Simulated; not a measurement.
# Ag5Ho5, a composed functional: a self-consistent calculation at fixed positions

Program: an electronic-structure code (development build), plane waves with its own PAW datasets. The cell is a slab in vacuum. It was generated, and needn't be a real material.

## Input

Lengths are in Å, energies in eV and positions fractional. Keys for the starting density, mixing and convergence are left out.

```yaml
crystal:
  lattice:
    - [3.690384, 0.0, 0.0]
    - [-0.04139, 8.132929, 0.0]
    - [0.0, 0.0, 24.53029247]
  atoms:
    - { symbol: Ag, position: [0.005741, 0.69944, 0.38678693] }
    - { symbol: Ag, position: [0.978119, 0.29075, 0.45328829] }
    - { symbol: Ag, position: [0.99581, 0.886909, 0.51056833] }
    - { symbol: Ag, position: [0.97374, 0.486723, 0.57731219] }
    - { symbol: Ag, position: [0.007516, 0.101663, 0.65348966] }
    - { symbol: Ho, position: [0.521331, 0.404109, 0.34651034] }
    - { symbol: Ho, position: [0.490236, 0.007818, 0.41463823] }
    - { symbol: Ho, position: [0.50192, 0.625748, 0.48384117] }
    - { symbol: Ho, position: [0.487131, 0.180699, 0.55799548] }
    - { symbol: Ho, position: [0.497629, 0.816476, 0.61005217] }
kpoints:
  mp_grid: { grid: [5, 3, 1], shift: [0.0, 0.0, 0.0] }
magnetization:
  spin_polarized: false
scf:
  occupations: { method: fermi_dirac }
  lower_state_search: "off"
hamiltonian:
  pseudopotentials: { kind: paw }
  xc: { exchange: { pbe: 0.67, slater: 0.33 }, correlation: pbe }
efield:
  axis: 3
  dipole_correction: true
  amplitude: 0.169
basis:
  ecutwfc: 420
```

## Result

- Free energy: -93740.1519 eV per cell, -9374.0152 eV per atom (its zero depends on the PAW datasets)
- Energy extrapolated to zero smearing: -93738.3440 eV per cell
- Valence electrons: 200
- k-points at the start of the run: 8
- Spin: not polarised

Electrons near each atom are the smooth valence density's integral over a sphere (radii in Å: Ag 1.40, Ho 1.40). The spheres may overlap, only waves up to 11 Å⁻¹ are summed, and the values aren't ionic charges.

| Atom | Electrons |
|---|---|
| Ag 1 | 18.04 |
| Ag 2 | 18.02 |
| Ag 3 | 18.16 |
| Ag 4 | 18.00 |
| Ag 5 | 17.98 |
| Ho 6 | 18.87 |
| Ho 7 | 18.90 |
| Ho 8 | 18.96 |
| Ho 9 | 18.92 |
| Ho 10 | 18.92 |

Long-wave Fourier components of the smooth valence density, as its integral over the cell times exp(-iG·r), in electrons:

| h k l | d, Å | Re | Im |
|---|---|---|---|
| 0 0 1 | 24.530 | -165 | -1.41 |
| 0 0 2 | 12.265 | 81.9 | 1.01 |
| 0 0 3 | 8.177 | -2.74 | 1.03 |
| 0 1 0 | 8.133 | 5.85 | 1.19 |
| 0 1 1 | 7.720 | -3.28 | 17.3 |
| 0 1 -1 | 7.720 | -6.78 | -26.1 |
| 0 1 2 | 6.778 | -0.23 | -12.5 |
| 0 1 -2 | 6.778 | 5.56 | 31.2 |
| 0 0 4 | 6.133 | -34.4 | -2.90 |
| 0 1 3 | 5.766 | 3.87 | -8.51 |
| 0 1 -3 | 5.766 | -2.27 | -7.96 |
| 0 0 5 | 4.906 | 27.8 | 2.78 |
| 0 1 4 | 4.896 | -6.65 | 24.1 |
| 0 1 -4 | 4.896 | -1.90 | -24.1 |

This state isn't known to be the ground state.
